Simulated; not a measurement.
# AuCrS2, r2SCAN: a self-consistent calculation at fixed positions

Program: an electronic-structure code (development build), plane waves with its own PAW datasets. The cell matches entry 1510099 of the Crystallography Open Database, at 1.025 times its volume per atom.

## Input

Lengths are in Å, energies in eV and positions fractional. Keys for the starting density, mixing and convergence are left out.

```yaml
crystal:
  lattice:
    - [1.755592, 3.040774, 0.0]
    - [-1.755592, 3.040774, 0.0]
    - [-1.755592, 1.013588, 7.21367]
  atoms:
    - { symbol: Au, position: [0.8327, 0.3346, 0.4982] }
    - { symbol: Cr, position: [0.3333, 0.3334, 0.9999] }
    - { symbol: S, position: [0.9403, 0.1194, 0.821] }
    - { symbol: S, position: [0.7253, 0.5494, 0.176] }
kpoints:
  mp_grid: { grid: [6, 6, 3], shift: [0.0, 0.5, 0.0] }
magnetization:
  spin_polarized: false
scf:
  occupations: { method: gaussian, width: 0.0414 }
  lower_state_search: "off"
hamiltonian:
  pseudopotentials: { kind: paw }
  xc: r2scan
basis:
  ecutwfc: 500
```

## Result

- Free energy: -18358.7543 eV per cell, -4589.6886 eV per atom (its zero depends on the PAW datasets)
- Energy extrapolated to zero smearing: -18358.7494 eV per cell
- Valence electrons: 45
- k-points at the start of the run: 33
- Spin: not polarised

Electrons near each atom are the smooth valence density's integral over a sphere (radii in Å: Au 1.40, Cr 1.40, S 1.32). The spheres may overlap, only waves up to 11 Å⁻¹ are summed, and the values aren't ionic charges.

| Atom | Electrons |
|---|---|
| Au 1 | 17.87 |
| Cr 2 | 13.47 |
| S 3 | 5.50 |
| S 4 | 5.52 |

Long-wave Fourier components of the smooth valence density, as its integral over the cell times exp(-iG·r), in electrons:

| h k l | d, Å | Re | Im |
|---|---|---|---|
| 0 0 1 | 7.214 | 0.06 | -0.14 |
| 0 0 2 | 3.607 | 19.7 | 0.24 |
| 0 1 1 | 3.011 | 3.15 | 5.56 |
| 1 0 0 | 3.011 | 3.15 | 5.57 |
| 1 1 0 | 3.011 | 3.15 | -5.57 |
| 0 1 0 | 2.927 | -10.9 | -18.7 |
| 1 0 -1 | 2.927 | -10.9 | -18.7 |
| 1 1 1 | 2.927 | -10.9 | 18.7 |
| 1 0 1 | 2.651 | -7.51 | -13.2 |
| 1 1 -1 | 2.651 | -7.51 | 13.2 |
| 0 1 2 | 2.651 | -7.52 | -13.2 |
| 0 1 -1 | 2.488 | -0.77 | -1.59 |
| 1 1 2 | 2.488 | -0.78 | 1.60 |
| 1 0 -2 | 2.488 | -0.78 | -1.60 |

This state isn't known to be the ground state.
